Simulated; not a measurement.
# HoF4, PBE0: a self-consistent calculation at fixed positions

Program: an electronic-structure code (development build), plane waves with its own PAW datasets. The system is an isolated atom, molecule or cluster in a periodic box.

## Input

Lengths are in Å, energies in eV and positions fractional. Keys for the starting density, mixing and convergence are left out.

```yaml
crystal:
  lattice:
    - [13.679035, 0.0, 0.0]
    - [0.0, 13.679035, 0.0]
    - [0.0, 0.0, 13.679035]
  atoms:
    - { symbol: Ho, position: [0.5, 0.5, 0.5], spin: 2.8 }
    - { symbol: F, position: [0.608400051, 0.608400051, 0.608400051] }
    - { symbol: F, position: [0.608400051, 0.391599949, 0.391599949] }
    - { symbol: F, position: [0.391599949, 0.608400051, 0.391599949] }
    - { symbol: F, position: [0.391599949, 0.391599949, 0.608400051] }
  symmetry: { detect: false, time_reversal: true }
kpoints:
  mp_grid: { grid: [1, 1, 1], shift: [0, 0, 0] }
magnetization:
  spin_polarized: true
scf:
  occupations: { method: fermi_dirac }
hamiltonian:
  pseudopotentials: { kind: paw }
  xc: pbe0
total_charge: 1
basis:
  ecutwfc: 420
```

## Result

- Free energy: -14537.6914 eV per cell, -2907.5383 eV per atom (its zero depends on the PAW datasets)
- Energy extrapolated to zero smearing: -14537.6844 eV per cell
- Valence electrons: 48
- k-points at the start of the run: 1
- Spin: collinear
- Total spin moment of the cell: about 2.0 μB

Electrons near each atom are the smooth valence density's integral over a sphere (radii in Å: Ho 1.40, F 0.96). The spheres may overlap, only waves up to 11 Å⁻¹ are summed, and the values aren't ionic charges. The spin moments are the program's own, from other spheres that don't overlap.

| Atom | Electrons | Spin moment, μB |
|---|---|---|
| Ho 1 | 18.15 | 4.03 |
| F 2 | 6.44 | -0.53 |
| F 3 | 6.44 | -0.53 |
| F 4 | 6.44 | -0.53 |
| F 5 | 6.44 | -0.53 |

Long-wave Fourier components of the smooth valence density, as its integral over the cell times exp(-iG·r), in electrons:

| h k l | d, Å | Re | Im |
|---|---|---|---|
| 0 0 1 | 13.679 | -40.9 | 0.00 |
| 0 1 0 | 13.679 | -40.9 | 0.00 |
| 1 0 0 | 13.679 | -40.9 | 0.00 |
| 0 1 1 | 9.672 | 35.3 | 0.00 |
| 0 1 -1 | 9.672 | 35.3 | 0.00 |
| 1 0 1 | 9.672 | 35.3 | 0.00 |
| 1 0 -1 | 9.672 | 35.3 | 0.00 |
| 1 1 0 | 9.672 | 35.3 | 0.00 |
| 1 -1 0 | 9.672 | 35.3 | 0.00 |
| 1 1 1 | 7.898 | -31.0 | -6.87 |
| 1 1 -1 | 7.898 | -31.0 | 6.87 |
| 1 -1 1 | 7.898 | -31.0 | 6.87 |
| 1 -1 -1 | 7.898 | -31.0 | -6.87 |
| 0 0 2 | 6.840 | 23.4 | 0.00 |

This state isn't known to be the ground state.
